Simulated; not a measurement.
# O6Sr6B2P2C, r2SCAN: a self-consistent calculation at fixed positions

Program: an electronic-structure code (development build), plane waves with its own PAW datasets. The cell is a crystal's, with a point defect. It was generated, and needn't be a real material.

## Input

Lengths are in Å, energies in eV and positions fractional. Keys for the starting density, mixing and convergence are left out.

```yaml
crystal:
  lattice:
    - [5.356401, 0.008906, -0.082224]
    - [-2.670488, 4.547152, 0.00683]
    - [-0.198657, -0.09564, 13.047425]
  atoms:
    - { symbol: O, position: [0.524261, 0.036628, 0.253777] }
    - { symbol: O, position: [0.486365, 0.512665, 0.741498] }
    - { symbol: O, position: [0.958827, 0.489335, 0.250094] }
    - { symbol: O, position: [0.497109, 0.977399, 0.743958] }
    - { symbol: O, position: [0.521494, 0.508388, 0.257443] }
    - { symbol: O, position: [0.023778, 0.500593, 0.747791] }
    - { symbol: Sr, position: [0.994201, 0.99864, 0.259293] }
    - { symbol: Sr, position: [0.992312, 0.995738, 0.750701] }
    - { symbol: Sr, position: [0.326928, 0.679468, 0.107438] }
    - { symbol: Sr, position: [0.646371, 0.334134, 0.600406] }
    - { symbol: Sr, position: [0.366907, 0.683298, 0.404937] }
    - { symbol: Sr, position: [0.635279, 0.319002, 0.896504] }
    - { symbol: B, position: [0.324546, 0.635204, 0.741577] }
    - { symbol: B, position: [0.677744, 0.360659, 0.259279] }
    - { symbol: P, position: [0.00769, 0.014831, 0.004495] }
    - { symbol: P, position: [0.010995, 0.995165, 0.497918] }
    - { symbol: C, position: [0.765887, 0.500251, 0.398963] }
kpoints:
  mp_grid: { grid: [4, 4, 2], shift: [0.0, 0.5, 0.5] }
magnetization:
  spin_polarized: false
scf:
  occupations: { method: fermi_dirac }
  lower_state_search: "off"
hamiltonian:
  pseudopotentials: { kind: paw }
  xc: r2scan
total_charge: -1
basis:
  ecutwfc: 500
```

## Result

- Free energy: -26834.4687 eV per cell, -1578.4982 eV per atom (its zero depends on the PAW datasets)
- Energy extrapolated to zero smearing: -26834.3683 eV per cell
- Valence electrons: 117
- k-points at the start of the run: 16
- Spin: not polarised

Electrons near each atom are the smooth valence density's integral over a sphere (radii in Å: O 0.95, Sr 1.40, B 1.15, P 1.39, C 1.06). The spheres may overlap, only waves up to 11 Å⁻¹ are summed, and the values aren't ionic charges.

| Atom | Electrons |
|---|---|
| O 1 | 5.84 |
| O 2 | 5.98 |
| O 3 | 5.96 |
| O 4 | 5.79 |
| O 5 | 5.90 |
| O 6 | 5.88 |
| Sr 7 | 8.10 |
| Sr 8 | 8.08 |
| Sr 9 | 8.05 |
| Sr 10 | 8.11 |
| Sr 11 | 8.10 |
| Sr 12 | 8.03 |
| B 13 | 4.95 |
| B 14 | 5.33 |
| P 15 | 4.37 |
| P 16 | 4.34 |
| C 17 | 3.39 |

Long-wave Fourier components of the smooth valence density, as its integral over the cell times exp(-iG·r), in electrons:

| h k l | d, Å | Re | Im |
|---|---|---|---|
| 0 0 1 | 13.042 | -5.68 | -2.54 |
| 0 0 2 | 6.521 | -36.3 | 3.79 |
| 1 0 0 | 4.621 | -8.06 | 4.54 |
| 1 -1 0 | 4.609 | -4.26 | -3.56 |
| 0 1 0 | 4.551 | -8.12 | 0.13 |
| 1 0 -1 | 4.403 | 4.61 | -2.59 |
| 1 -1 -1 | 4.372 | -5.47 | 1.41 |
| 0 0 3 | 4.347 | 3.68 | -3.47 |
| 1 -1 1 | 4.320 | 3.47 | 3.28 |
| 0 1 -1 | 4.317 | -5.32 | -2.43 |
| 1 0 1 | 4.310 | -1.67 | -4.25 |
| 0 1 1 | 4.277 | 11.7 | 0.74 |
| 1 0 -2 | 3.832 | 5.69 | -1.22 |
| 1 -1 -2 | 3.798 | -0.45 | -3.54 |

This state isn't known to be the ground state.
